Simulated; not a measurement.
# Na2C2, BLYP: a self-consistent calculation at fixed positions

Program: an electronic-structure code (development build), plane waves with its own PAW datasets. The cell is strained, with displaced atoms. It was generated, and needn't be a real material.

## Input

Lengths are in Å, energies in eV and positions fractional. Keys for the starting density, mixing and convergence are left out.

```yaml
crystal:
  lattice:
    - [-2.098989, 3.234872, 2.737238]
    - [4.168717, 0.002151, -0.025315]
    - [2.102275, 3.240659, -2.741558]
  atoms:
    - { symbol: Na, position: [0.250299, 0.008092, 0.248275] }
    - { symbol: Na, position: [0.753079, 0.997537, 0.760443] }
    - { symbol: C, position: [0.388505, 0.379462, 0.60867] }
    - { symbol: C, position: [0.613035, 0.613134, 0.391242] }
kpoints:
  mp_grid: { grid: [4, 6, 4], shift: [0.0, 0.0, 0.0] }
magnetization:
  spin_polarized: false
scf:
  occupations: { method: fermi_dirac, width: 0.1153 }
  lower_state_search: "off"
hamiltonian:
  pseudopotentials: { kind: paw }
  xc: blyp
basis:
  ecutwfc: 420
```

## Result

- Free energy: -3482.1408 eV per cell, -870.5352 eV per atom (its zero depends on the PAW datasets)
- Energy extrapolated to zero smearing: -3482.1408 eV per cell
- Valence electrons: 26
- k-points at the start of the run: 52
- Spin: not polarised

Electrons near each atom are the smooth valence density's integral over a sphere (radii in Å: Na 1.40, C 1.06). The spheres may overlap, only waves up to 11 Å⁻¹ are summed, and the values aren't ionic charges.

| Atom | Electrons |
|---|---|
| Na 1 | 8.28 |
| Na 2 | 8.28 |
| C 3 | 4.33 |
| C 4 | 4.33 |

Long-wave Fourier components of the smooth valence density, as its integral over the cell times exp(-iG·r), in electrons:

| h k l | d, Å | Re | Im |
|---|---|---|---|
| 0 0 1 | 4.174 | -4.29 | -0.02 |
| 1 0 0 | 4.168 | -4.62 | 0.02 |
| 0 1 1 | 3.507 | 5.79 | 0.14 |
| 1 -1 0 | 3.503 | 6.31 | -0.16 |
| 1 -1 -1 | 3.331 | 9.69 | 0.60 |
| 0 1 0 | 3.293 | 9.98 | -0.33 |
| 1 0 1 | 3.238 | -8.40 | 0.50 |
| 1 0 -1 | 2.727 | 13.4 | 0.21 |
| 0 1 2 | 2.324 | -14.4 | 0.79 |
| 2 -1 0 | 2.320 | -14.3 | 0.13 |
| 1 -1 1 | 2.309 | -14.1 | 0.30 |
| 1 1 1 | 2.309 | -14.1 | 0.61 |
| 1 -1 -2 | 2.164 | 1.00 | 0.01 |
| 2 -1 -1 | 2.162 | 0.69 | -0.02 |

This state isn't known to be the ground state.
